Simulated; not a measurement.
# TePr, LDA with spin-orbit coupling: a self-consistent calculation at fixed positions

Program: an electronic-structure code (development build), plane waves with its own PAW datasets. The cell is a known structure type with other elements put in, at an estimated volume. It was generated, and needn't be a real material.

## Input

Lengths are in Å, energies in eV and positions fractional. Keys for the starting density, mixing and convergence are left out.

```yaml
crystal:
  lattice:
    - [3.895192, 0.0, 0.0]
    - [0.0, 3.895192, 0.0]
    - [0.0, 0.0, 3.895192]
  atoms:
    - { symbol: Te, position: [0.5, 0.5, 0.5] }
    - { symbol: Pr, position: [0.0, 0.0, 0.0], spin: 2, spin_axis: [0.5381, 0.01011, 0.84282] }
kpoints:
  mp_grid: { grid: [5, 5, 5], shift: [0.0, 0.0, 0.0] }
magnetization:
  noncollinear: true
  spin_orbit: true
scf:
  occupations: { method: fermi_dirac, width: 0.0127 }
hamiltonian:
  pseudopotentials: { kind: paw_fr }
  xc: lda
basis:
  ecutwfc: 420
```

## Result

- Free energy: -13590.6663 eV per cell, -6795.3332 eV per atom (its zero depends on the PAW datasets)
- Energy extrapolated to zero smearing: -13590.6643 eV per cell
- Valence electrons: 29
- k-points at the start of the run: 63
- Spin: spinor wavefunctions
- Total spin moment of the cell: about (1.6, -1.6, 1.6) μB

Electrons near each atom are the smooth valence density's integral over a sphere (radii in Å: Te 1.40, Pr 1.40). The spheres may overlap, only waves up to 11 Å⁻¹ are summed, and the values aren't ionic charges. The spin moments are the program's own, under a smooth weight round each atom that overlaps its neighbours', so an atom can show some of a neighbour's spin and they needn't add up to the total.

| Atom | Electrons | Spin moment (x, y, z), μB |
|---|---|---|
| Te 1 | 14.22 | -0.01, 0.01, -0.01 |
| Pr 2 | 10.45 | 1.24, -1.25, 1.23 |

Long-wave Fourier components of the smooth valence density, as its integral over the cell times exp(-iG·r), in electrons:

| h k l | d, Å | Re | Im |
|---|---|---|---|
| 0 0 1 | 3.895 | -3.84 | 0.00 |
| 0 1 0 | 3.895 | -3.84 | 0.00 |
| 1 0 0 | 3.895 | -3.84 | 0.00 |
| 0 1 1 | 2.754 | 13.6 | 0.00 |
| 0 1 -1 | 2.754 | 13.7 | 0.00 |
| 1 0 1 | 2.754 | 13.7 | 0.00 |
| 1 0 -1 | 2.754 | 13.6 | 0.00 |
| 1 1 0 | 2.754 | 13.6 | 0.00 |
| 1 -1 0 | 2.754 | 13.7 | 0.00 |
| 1 1 1 | 2.249 | -3.52 | 0.00 |
| 1 1 -1 | 2.249 | -3.52 | 0.00 |
| 1 -1 1 | 2.249 | -3.51 | 0.00 |
| 1 -1 -1 | 2.249 | -3.52 | 0.00 |
| 0 0 2 | 1.948 | 8.06 | 0.00 |

This state isn't known to be the ground state. An open f shell has many self-consistent states, and a run often ends in a higher one.
